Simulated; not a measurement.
# I2Ag2, PBEsol: a self-consistent calculation at fixed positions

Program: an electronic-structure code (development build), plane waves with its own PAW datasets. The cell is a crystal's, with a point defect. It was generated, and needn't be a real material.

## Input

Lengths are in Å, energies in eV and positions fractional. Keys for the starting density, mixing and convergence are left out.

```yaml
crystal:
  lattice:
    - [4.618994, -0.029016, -0.025114]
    - [-0.029016, 4.648313, 0.004192]
    - [-0.0329, 0.005491, 6.073326]
  atoms:
    - { symbol: I, position: [0.502469, 0.99404, 0.287934] }
    - { symbol: Ag, position: [0.986505, 0.506233, 0.698374] }
    - { symbol: I, position: [0.01111, 0.02922, 0.007311] }
    - { symbol: Ag, position: [0.511741, 0.508583, 0.010044] }
kpoints:
  mp_grid: { grid: [4, 4, 3], shift: [0.5, 0.0, 0.5] }
magnetization:
  spin_polarized: false
scf:
  occupations: { method: gaussian, width: 0.0287 }
  lower_state_search: "off"
hamiltonian:
  pseudopotentials: { kind: paw }
  xc: pbesol
basis:
  ecutwfc: 420
```

## Result

- Free energy: -29906.0251 eV per cell, -7476.5063 eV per atom (its zero depends on the PAW datasets)
- Energy extrapolated to zero smearing: -29906.0251 eV per cell
- Valence electrons: 72
- k-points at the start of the run: 24
- Spin: not polarised

Electrons near each atom are the smooth valence density's integral over a sphere (radii in Å: I 1.40, Ag 1.40). The spheres may overlap, only waves up to 11 Å⁻¹ are summed, and the values aren't ionic charges.

| Atom | Electrons |
|---|---|
| I 1 | 15.15 |
| Ag 2 | 17.82 |
| I 3 | 15.09 |
| Ag 4 | 17.92 |

Long-wave Fourier components of the smooth valence density, as its integral over the cell times exp(-iG·r), in electrons:

| h k l | d, Å | Re | Im |
|---|---|---|---|
| 0 0 1 | 6.073 | 22.7 | 0.16 |
| 0 1 0 | 4.648 | -4.98 | -0.47 |
| 1 0 0 | 4.619 | -0.17 | 1.79 |
| 1 0 -1 | 3.696 | -3.31 | -25.5 |
| 0 1 1 | 3.694 | -1.16 | -26.3 |
| 0 1 -1 | 3.688 | -0.91 | 22.9 |
| 1 0 1 | 3.657 | -5.18 | 25.0 |
| 1 -1 0 | 3.297 | 0.02 | -0.11 |
| 1 1 0 | 3.256 | -0.46 | -5.29 |
| 0 0 2 | 3.037 | 3.50 | -5.47 |
| 1 -1 -1 | 2.908 | 26.2 | 4.57 |
| 1 -1 1 | 2.887 | 30.0 | -2.10 |
| 1 1 -1 | 2.877 | 27.5 | -0.38 |
| 1 1 1 | 2.862 | 27.6 | -7.11 |

This state isn't known to be the ground state.
